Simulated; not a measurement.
# K2NaAlF6, r2SCAN: a self-consistent calculation at fixed positions

Program: an electronic-structure code (development build), plane waves with its own PAW datasets. The cell matches entry 9009341 of the Crystallography Open Database, at 0.982 times its volume per atom.

## Input

Lengths are in Å, energies in eV and positions fractional. Keys for the starting density, mixing and convergence are left out.

```yaml
crystal:
  lattice:
    - [0.0, 4.03374843, 4.03374843]
    - [4.03374843, 0.0, 4.03374843]
    - [4.03374843, 4.03374843, 0.0]
  atoms:
    - { symbol: K, position: [0.25, 0.25, 0.25] }
    - { symbol: K, position: [0.75, 0.75, 0.75] }
    - { symbol: Na, position: [0.5, 0.5, 0.5] }
    - { symbol: Al, position: [0.0, 0.0, 0.0] }
    - { symbol: F, position: [0.7775, 0.2225, 0.2225] }
    - { symbol: F, position: [0.2225, 0.7775, 0.2225] }
    - { symbol: F, position: [0.2225, 0.7775, 0.7775] }
    - { symbol: F, position: [0.7775, 0.2225, 0.7775] }
    - { symbol: F, position: [0.2225, 0.2225, 0.7775] }
    - { symbol: F, position: [0.7775, 0.7775, 0.2225] }
kpoints:
  mp_grid: { grid: [4, 4, 4], shift: [0.0, 0.0, 0.0] }
magnetization:
  spin_polarized: false
scf:
  occupations: { method: gaussian, width: 0.0421 }
  lower_state_search: "off"
hamiltonian:
  pseudopotentials: { kind: paw }
  xc: r2scan
basis:
  ecutwfc: 500
```

## Result

- Free energy: -9989.8329 eV per cell, -998.9833 eV per atom (its zero depends on the PAW datasets)
- Energy extrapolated to zero smearing: -9989.8329 eV per cell
- Valence electrons: 72
- k-points at the start of the run: 8
- Spin: not polarised

Electrons near each atom are the smooth valence density's integral over a sphere (radii in Å: K 1.40, Na 1.40, Al 1.40, F 0.96). The spheres may overlap, only waves up to 11 Å⁻¹ are summed, and the values aren't ionic charges.

| Atom | Electrons |
|---|---|
| K 1 | 7.83 |
| K 2 | 7.83 |
| Na 3 | 8.52 |
| Al 4 | 4.97 |
| F 5 | 6.81 |
| F 6 | 6.81 |
| F 7 | 6.81 |
| F 8 | 6.81 |
| F 9 | 6.81 |
| F 10 | 6.81 |

Long-wave Fourier components of the smooth valence density, as its integral over the cell times exp(-iG·r), in electrons:

| h k l | d, Å | Re | Im |
|---|---|---|---|
| 0 0 1 | 4.658 | 0.27 | 0.00 |
| 0 1 0 | 4.658 | 0.27 | 0.00 |
| 1 0 0 | 4.658 | 0.27 | 0.00 |
| 1 1 1 | 4.658 | 0.27 | 0.00 |
| 0 1 1 | 4.034 | 9.03 | 0.00 |
| 1 0 1 | 4.034 | 9.03 | 0.00 |
| 1 1 0 | 4.034 | 9.03 | 0.00 |
| 0 1 -1 | 2.852 | 6.94 | 0.00 |
| 1 0 -1 | 2.852 | 6.94 | 0.00 |
| 1 1 2 | 2.852 | 6.94 | 0.00 |
| 1 2 1 | 2.852 | 6.94 | 0.00 |
| 1 -1 0 | 2.852 | 6.94 | 0.00 |
| 2 1 1 | 2.852 | 6.94 | 0.00 |
| 0 1 2 | 2.432 | -7.44 | 0.00 |

This state isn't known to be the ground state.
